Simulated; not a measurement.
# Au2Ag2Te8Pt, a composed functional: a self-consistent calculation at fixed positions

Program: an electronic-structure code (development build), plane waves with its own PAW datasets. The cell is a crystal's, with a point defect. It was generated, and needn't be a real material.

## Input

Lengths are in Å, energies in eV and positions fractional. Keys for the starting density, mixing and convergence are left out.

```yaml
crystal:
  lattice:
    - [-2.957418, 0.07869, 8.564543]
    - [-0.097097, 4.590594, 0.006531]
    - [-8.847312, 0.19376, -0.091372]
  atoms:
    - { symbol: Au, position: [0.987329, 0.973761, 0.021965] }
    - { symbol: Au, position: [0.486859, 0.949301, 0.484532] }
    - { symbol: Ag, position: [0.219661, 0.410695, 0.272529] }
    - { symbol: Ag, position: [0.776384, 0.564347, 0.723243] }
    - { symbol: Te, position: [0.980111, 0.001645, 0.709746] }
    - { symbol: Te, position: [0.491725, 0.022302, 0.789663] }
    - { symbol: Te, position: [0.992461, 0.952792, 0.301467] }
    - { symbol: Te, position: [0.455505, 0.009052, 0.162858] }
    - { symbol: Te, position: [0.227328, 0.341072, 0.946006] }
    - { symbol: Te, position: [0.271035, 0.4108, 0.549832] }
    - { symbol: Te, position: [0.74707, 0.580073, 0.025025] }
    - { symbol: Te, position: [0.735805, 0.638359, 0.467257] }
    - { symbol: Pt, position: [0.990113, 0.543532, 0.818623] }
kpoints:
  mp_grid: { grid: [2, 4, 2], shift: [0.5, 0.5, 0.5] }
magnetization:
  spin_polarized: false
scf:
  occupations: { method: fermi_dirac }
  lower_state_search: "off"
hamiltonian:
  pseudopotentials: { kind: paw }
  xc:
    exchange: { pbe: { weight: 1.0, kappa: 1.144, mu: 0.2736 } }
    correlation: pbesol
basis:
  ecutwfc: 420
```

## Result

- Free energy: -110808.0340 eV per cell, -8523.6949 eV per atom (its zero depends on the PAW datasets)
- Energy extrapolated to zero smearing: -110807.9417 eV per cell
- Valence electrons: 222
- k-points at the start of the run: 8
- Spin: not polarised

Electrons near each atom are the smooth valence density's integral over a sphere (radii in Å: Au 1.40, Ag 1.40, Te 1.40, Pt 1.40). The spheres may overlap, only waves up to 11 Å⁻¹ are summed, and the values aren't ionic charges.

| Atom | Electrons |
|---|---|
| Au 1 | 18.05 |
| Au 2 | 17.85 |
| Ag 3 | 18.08 |
| Ag 4 | 18.56 |
| Te 5 | 14.43 |
| Te 6 | 14.05 |
| Te 7 | 14.20 |
| Te 8 | 14.01 |
| Te 9 | 14.12 |
| Te 10 | 14.09 |
| Te 11 | 14.27 |
| Te 12 | 14.28 |
| Pt 13 | 17.67 |

Long-wave Fourier components of the smooth valence density, as its integral over the cell times exp(-iG·r), in electrons:

| h k l | d, Å | Re | Im |
|---|---|---|---|
| 1 0 0 | 8.595 | 22.1 | -1.01 |
| 0 0 1 | 8.388 | 4.31 | 17.0 |
| 1 0 1 | 7.259 | 1.60 | 12.3 |
| 1 0 -1 | 5.232 | 47.2 | -11.0 |
| 0 1 0 | 4.587 | 0.70 | 8.50 |
| 2 0 1 | 4.436 | 2.15 | 7.32 |
| 1 0 2 | 4.350 | -13.6 | 14.7 |
| 2 0 0 | 4.297 | 13.0 | 14.7 |
| 0 0 2 | 4.194 | -4.18 | 6.57 |
| 0 1 1 | 4.094 | -1.90 | -24.9 |
| 1 1 0 | 4.053 | -59.9 | -0.41 |
| 1 -1 0 | 4.041 | 28.1 | -10.4 |
| 0 1 -1 | 3.959 | 6.43 | 7.40 |
| 1 1 1 | 3.945 | 18.1 | -12.9 |

This state isn't known to be the ground state.
